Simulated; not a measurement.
# Cu2P4Ho2, a composed functional: a self-consistent calculation at fixed positions

Program: an electronic-structure code (development build), plane waves with its own PAW datasets. The cell is strained, with displaced atoms. It was generated, and needn't be a real material.

## Input

Lengths are in Å, energies in eV and positions fractional. Keys for the starting density, mixing and convergence are left out.

```yaml
crystal:
  lattice:
    - [2.69503, 2.676411, -0.024792]
    - [2.67672, -2.658211, -0.006574]
    - [0.057372, 0.033123, -9.595535]
  atoms:
    - { symbol: Cu, position: [0.276368, 0.249068, 0.491096] }
    - { symbol: Cu, position: [0.734258, 0.758782, 0.514115] }
    - { symbol: P, position: [0.23462, 0.257036, 0.036462] }
    - { symbol: P, position: [0.771159, 0.709285, 0.004353] }
    - { symbol: Ho, position: [0.257566, 0.708791, 0.780329] }
    - { symbol: Ho, position: [0.801824, 0.226079, 0.244138] }
    - { symbol: P, position: [0.235582, 0.75045, 0.328503] }
    - { symbol: P, position: [0.784206, 0.282561, 0.656602] }
kpoints:
  mp_grid: { grid: [5, 5, 2], shift: [0.0, 0.5, 0.0] }
magnetization:
  spin_polarized: false
scf:
  occupations: { method: fermi_dirac }
  lower_state_search: "off"
hamiltonian:
  pseudopotentials: { kind: paw }
  xc:
    exchange: { pbe: { weight: 1.0, kappa: 0.776, mu: 0.2336 } }
    correlation: { pbe: { weight: 1.0, beta: 0.0743 } }
basis:
  ecutwfc: 420
```

## Result

- Free energy: -38951.6711 eV per cell, -4868.9589 eV per atom (its zero depends on the PAW datasets)
- Energy extrapolated to zero smearing: -38951.0429 eV per cell
- Valence electrons: 100
- k-points at the start of the run: 26
- Spin: not polarised

Electrons near each atom are the smooth valence density's integral over a sphere (radii in Å: Cu 1.40, P 1.39, Ho 1.40). The spheres may overlap, only waves up to 11 Å⁻¹ are summed, and the values aren't ionic charges.

| Atom | Electrons |
|---|---|
| Cu 1 | 18.75 |
| Cu 2 | 18.79 |
| P 3 | 4.45 |
| P 4 | 4.41 |
| Ho 5 | 19.00 |
| Ho 6 | 19.19 |
| P 7 | 4.69 |
| P 8 | 4.74 |

Long-wave Fourier components of the smooth valence density, as its integral over the cell times exp(-iG·r), in electrons:

| h k l | d, Å | Re | Im |
|---|---|---|---|
| 0 0 1 | 9.595 | -28.0 | -1.14 |
| 0 0 2 | 4.797 | 3.42 | 2.07 |
| 1 0 0 | 3.798 | 1.54 | -0.68 |
| 0 1 0 | 3.772 | -2.02 | -0.44 |
| 1 0 1 | 3.547 | 26.4 | -7.89 |
| 1 0 -1 | 3.515 | -17.8 | 2.83 |
| 0 1 1 | 3.515 | -29.6 | -3.97 |
| 0 1 -1 | 3.507 | 25.6 | 8.75 |
| 0 0 3 | 3.198 | -30.9 | 2.86 |
| 1 0 2 | 2.997 | 5.12 | -0.67 |
| 0 1 2 | 2.970 | -3.64 | -0.28 |
| 0 1 -2 | 2.960 | 7.05 | 2.01 |
| 1 0 -2 | 2.959 | -19.8 | 1.06 |
| 1 1 0 | 2.686 | -2.98 | 1.34 |

This state isn't known to be the ground state.
